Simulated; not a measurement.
# In12Au4, PBE: a self-consistent calculation at fixed positions

Program: an electronic-structure code (development build), plane waves with its own PAW datasets. The cell is a known structure type with other elements put in, then strained and with its atoms displaced. It was generated, and needn't be a real material.

## Input

Lengths are in Å, energies in eV and positions fractional. Keys for the starting density, mixing and convergence are left out.

```yaml
crystal:
  lattice:
    - [0.171265, 0.028065, 5.650062]
    - [5.891851, -5.621658, 2.970729]
    - [5.790723, 5.691795, -2.622225]
  atoms:
    - { symbol: In, position: [0.391743, 0.025911, 0.402461] }
    - { symbol: In, position: [0.509484, 0.451747, 0.939979] }
    - { symbol: In, position: [0.06397, 0.952301, 0.589175] }
    - { symbol: In, position: [0.931983, 0.598954, 0.020572] }
    - { symbol: In, position: [0.870145, 0.017009, 0.207657] }
    - { symbol: In, position: [0.194502, 0.175422, 0.995618] }
    - { symbol: In, position: [0.679303, 0.975254, 0.767439] }
    - { symbol: In, position: [0.405919, 0.791552, 0.029068] }
    - { symbol: Au, position: [0.503752, 0.327834, 0.282165] }
    - { symbol: Au, position: [0.139281, 0.300699, 0.678028] }
    - { symbol: Au, position: [0.485678, 0.675986, 0.737691] }
    - { symbol: Au, position: [0.791579, 0.676376, 0.300077] }
    - { symbol: In, position: [0.020167, 0.345977, 0.377827] }
    - { symbol: In, position: [0.67359, 0.321798, 0.625602] }
    - { symbol: In, position: [0.970865, 0.656845, 0.665465] }
    - { symbol: In, position: [0.347457, 0.628611, 0.388084] }
kpoints:
  mp_grid: { grid: [4, 3, 3], shift: [0.0, 0.5, 0.5] }
magnetization:
  spin_polarized: false
scf:
  occupations: { method: gaussian, width: 0.1488 }
  lower_state_search: "off"
hamiltonian:
  pseudopotentials: { kind: paw }
  xc: pbe
basis:
  ecutwfc: 420
```

## Result

- Free energy: -119770.1685 eV per cell, -7485.6355 eV per atom (its zero depends on the PAW datasets)
- Energy extrapolated to zero smearing: -119770.1255 eV per cell
- Valence electrons: 232
- k-points at the start of the run: 19
- Spin: not polarised

Electrons near each atom are the smooth valence density's integral over a sphere (radii in Å: In 1.40, Au 1.40). The spheres may overlap, only waves up to 11 Å⁻¹ are summed, and the values aren't ionic charges.

| Atom | Electrons |
|---|---|
| In 1 | 11.45 |
| In 2 | 11.49 |
| In 3 | 11.49 |
| In 4 | 11.49 |
| In 5 | 11.37 |
| In 6 | 11.34 |
| In 7 | 11.42 |
| In 8 | 11.55 |
| Au 9 | 17.89 |
| Au 10 | 18.03 |
| Au 11 | 18.02 |
| Au 12 | 17.94 |
| In 13 | 11.62 |
| In 14 | 11.56 |
| In 15 | 11.49 |
| In 16 | 11.48 |

Long-wave Fourier components of the smooth valence density, as its integral over the cell times exp(-iG·r), in electrons:

| h k l | d, Å | Re | Im |
|---|---|---|---|
| 0 0 1 | 8.180 | -19.1 | 2.96 |
| 0 1 0 | 8.084 | -22.3 | 3.63 |
| 0 1 1 | 5.833 | -5.32 | 9.06 |
| 0 1 -1 | 5.670 | 3.04 | 9.57 |
| 1 1 0 | 5.203 | -8.21 | -10.9 |
| 1 0 0 | 5.071 | -9.46 | -0.88 |
| 1 1 -1 | 5.033 | -13.4 | -5.88 |
| 1 0 -1 | 4.964 | -19.8 | -0.42 |
| 0 0 2 | 4.090 | -26.9 | 0.51 |
| 0 2 0 | 4.042 | -18.4 | -7.60 |
| 1 1 1 | 3.944 | 8.92 | 0.12 |
| 1 2 0 | 3.905 | 8.23 | 2.54 |
| 1 0 1 | 3.861 | -2.06 | 3.57 |
| 1 2 -1 | 3.807 | 32.7 | 10.3 |

This state isn't known to be the ground state.
